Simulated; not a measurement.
# RbIn, a composed functional: a self-consistent calculation at fixed positions

Program: an electronic-structure code (development build), plane waves with its own PAW datasets. The cell is a known structure type with other elements put in, then strained and with its atoms displaced. It was generated, and needn't be a real material.

## Input

Lengths are in Å, energies in eV and positions fractional. Keys for the starting density, mixing and convergence are left out.

```yaml
crystal:
  lattice:
    - [0.125164, 3.373594, 3.528323]
    - [3.448198, 0.083098, 3.570389]
    - [3.536442, 3.503904, -0.005147]
  atoms:
    - { symbol: Rb, position: [0.9971, 0.997214, 0.009036] }
    - { symbol: In, position: [0.43003, 0.470674, 0.555865] }
kpoints:
  mp_grid: { grid: [5, 5, 5], shift: [0.5, 0.5, 0.0] }
magnetization:
  spin_polarized: false
scf:
  occupations: { method: gaussian, width: 0.0158 }
  lower_state_search: "off"
hamiltonian:
  pseudopotentials: { kind: paw }
  xc: { exchange: slater, correlation: lda }
basis:
  ecutwfc: 420
```

## Result

- Free energy: -8627.0363 eV per cell, -4313.5181 eV per atom (its zero depends on the PAW datasets)
- Energy extrapolated to zero smearing: -8627.0360 eV per cell
- Valence electrons: 22
- k-points at the start of the run: 63
- Spin: not polarised

Electrons near each atom are the smooth valence density's integral over a sphere (radii in Å: Rb 1.40, In 1.40). The spheres may overlap, only waves up to 11 Å⁻¹ are summed, and the values aren't ionic charges.

| Atom | Electrons |
|---|---|
| Rb 1 | 7.49 |
| In 2 | 11.37 |

Long-wave Fourier components of the smooth valence density, as its integral over the cell times exp(-iG·r), in electrons:

| h k l | d, Å | Re | Im |
|---|---|---|---|
| 0 0 1 | 4.081 | -3.19 | 2.91 |
| 1 1 1 | 4.072 | -3.41 | -2.65 |
| 0 1 0 | 3.937 | -3.55 | -1.59 |
| 1 0 0 | 3.875 | -2.80 | -3.77 |
| 1 1 0 | 3.551 | 11.9 | 5.20 |
| 0 1 1 | 3.425 | 13.0 | -1.58 |
| 1 0 1 | 3.392 | 13.0 | 0.55 |
| 1 1 2 | 2.489 | 9.37 | -0.73 |
| 1 2 1 | 2.479 | 8.70 | 2.75 |
| 0 1 -1 | 2.470 | 8.42 | 3.40 |
| 1 0 -1 | 2.451 | 7.36 | 4.61 |
| 2 1 1 | 2.436 | 7.62 | 3.99 |
| 1 -1 0 | 2.338 | 8.40 | 1.48 |
| 1 1 -1 | 2.140 | -0.68 | -4.11 |

This state isn't known to be the ground state.
